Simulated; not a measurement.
# CeInAg2, r2SCAN: a self-consistent calculation at fixed positions

Program: an electronic-structure code (development build), plane waves with its own PAW datasets. The cell is a known structure type with other elements put in, then strained and with its atoms displaced. It was generated, and needn't be a real material.

## Input

Lengths are in Å, energies in eV and positions fractional. Keys for the starting density, mixing and convergence are left out.

```yaml
crystal:
  lattice:
    - [0.047762, 3.586187, 3.599928]
    - [3.590268, 0.074347, 3.573344]
    - [3.64577, 3.615104, 0.018845]
  atoms:
    - { symbol: Ce, position: [0.50526, 0.517177, 0.496556] }
    - { symbol: In, position: [0.995441, 0.994415, 0.986412] }
    - { symbol: Ag, position: [0.25461, 0.242197, 0.230334] }
    - { symbol: Ag, position: [0.807264, 0.75391, 0.729004] }
kpoints:
  mp_grid: { grid: [5, 5, 4], shift: [0.0, 0.5, 0.0] }
magnetization:
  spin_polarized: false
scf:
  occupations: { method: fermi_dirac }
  lower_state_search: standard
hamiltonian:
  pseudopotentials: { kind: paw }
  xc: r2scan
basis:
  ecutwfc: 500
```

## Result

- Free energy: -27410.4117 eV per cell, -6852.6029 eV per atom (its zero depends on the PAW datasets)
- Energy extrapolated to zero smearing: -27410.3009 eV per cell
- Valence electrons: 63
- k-points at the start of the run: 51
- Spin: not polarised

Electrons near each atom are the smooth valence density's integral over a sphere (radii in Å: Ce 1.40, In 1.40, Ag 1.40). The spheres may overlap, only waves up to 11 Å⁻¹ are summed, and the values aren't ionic charges.

| Atom | Electrons |
|---|---|
| Ce 1 | 9.30 |
| In 2 | 11.44 |
| Ag 3 | 18.13 |
| Ag 4 | 18.13 |

Long-wave Fourier components of the smooth valence density, as its integral over the cell times exp(-iG·r), in electrons:

| h k l | d, Å | Re | Im |
|---|---|---|---|
| 1 1 1 | 4.186 | -3.44 | 2.60 |
| 0 0 1 | 4.156 | 2.46 | 0.65 |
| 1 0 0 | 4.112 | 7.54 | -0.47 |
| 0 1 0 | 4.071 | 3.81 | 1.08 |
| 0 1 1 | 3.593 | -13.5 | -3.44 |
| 1 1 0 | 3.577 | -12.8 | 4.76 |
| 1 0 1 | 3.562 | -13.4 | 2.78 |
| 1 1 2 | 2.567 | 31.3 | 2.77 |
| 2 1 1 | 2.540 | 29.3 | -4.43 |
| 1 0 -1 | 2.538 | 30.1 | -7.40 |
| 1 2 1 | 2.532 | 30.7 | -0.45 |
| 0 1 -1 | 2.508 | 30.9 | -3.22 |
| 1 -1 0 | 2.494 | 30.2 | -4.22 |
| 1 2 2 | 2.183 | 7.27 | 2.25 |

This state isn't known to be the ground state.
